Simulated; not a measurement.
# B2I6, PBE: a self-consistent calculation at fixed positions

Program: an electronic-structure code (development build), plane waves with its own PAW datasets. The cell is strained, with displaced atoms. It was generated, and needn't be a real material.

## Input

Lengths are in Å, energies in eV and positions fractional. Keys for the starting density, mixing and convergence are left out.

```yaml
crystal:
  lattice:
    - [3.498999, 6.13169, -0.116454]
    - [-3.402009, 6.075693, 0.009487]
    - [-0.13071, -0.064096, 7.152394]
  atoms:
    - { symbol: B, position: [0.639655, 0.67629, 0.251397] }
    - { symbol: B, position: [0.307137, 0.357639, 0.746264] }
    - { symbol: I, position: [0.341222, 0.009118, 0.248031] }
    - { symbol: I, position: [0.999914, 0.328574, 0.778899] }
    - { symbol: I, position: [0.643786, 0.382913, 0.269211] }
    - { symbol: I, position: [0.666883, 0.998947, 0.762726] }
    - { symbol: I, position: [0.940283, 0.644853, 0.26306] }
    - { symbol: I, position: [0.271336, 0.691743, 0.746844] }
kpoints:
  mp_grid: { grid: [3, 3, 3], shift: [0.0, 0.0, 0.0] }
magnetization:
  spin_polarized: false
scf:
  occupations: { method: fermi_dirac }
  lower_state_search: "off"
hamiltonian:
  pseudopotentials: { kind: paw }
  xc: pbe
basis:
  ecutwfc: 420
```

## Result

- Free energy: -45388.3119 eV per cell, -5673.5390 eV per atom (its zero depends on the PAW datasets)
- Energy extrapolated to zero smearing: -45388.3118 eV per cell
- Valence electrons: 108
- k-points at the start of the run: 14
- Spin: not polarised

Electrons near each atom are the smooth valence density's integral over a sphere (radii in Å: B 1.15, I 1.40). The spheres may overlap, only waves up to 11 Å⁻¹ are summed, and the values aren't ionic charges.

| Atom | Electrons |
|---|---|
| B 1 | 3.00 |
| B 2 | 2.35 |
| I 3 | 15.12 |
| I 4 | 15.05 |
| I 5 | 15.21 |
| I 6 | 15.00 |
| I 7 | 15.24 |
| I 8 | 15.07 |

Long-wave Fourier components of the smooth valence density, as its integral over the cell times exp(-iG·r), in electrons:

| h k l | d, Å | Re | Im |
|---|---|---|---|
| 0 0 1 | 7.148 | 0.69 | -0.21 |
| 1 1 0 | 6.102 | -9.08 | -3.89 |
| 1 0 0 | 6.045 | -0.38 | 2.45 |
| 0 1 0 | 5.965 | -5.15 | 2.07 |
| 1 0 -1 | 4.710 | -7.39 | -9.02 |
| 1 1 -1 | 4.681 | 10.2 | -7.75 |
| 0 1 1 | 4.632 | 5.36 | 4.46 |
| 1 1 1 | 4.602 | -15.4 | 4.37 |
| 0 1 -1 | 4.529 | -1.16 | -8.66 |
| 1 0 1 | 4.527 | 10.8 | 7.62 |
| 0 0 2 | 3.574 | -70.9 | 9.75 |
| 2 1 0 | 3.528 | -27.9 | -8.19 |
| 1 2 0 | 3.480 | -30.7 | 2.38 |
| 1 -1 0 | 3.449 | -27.3 | -5.90 |

This state isn't known to be the ground state.
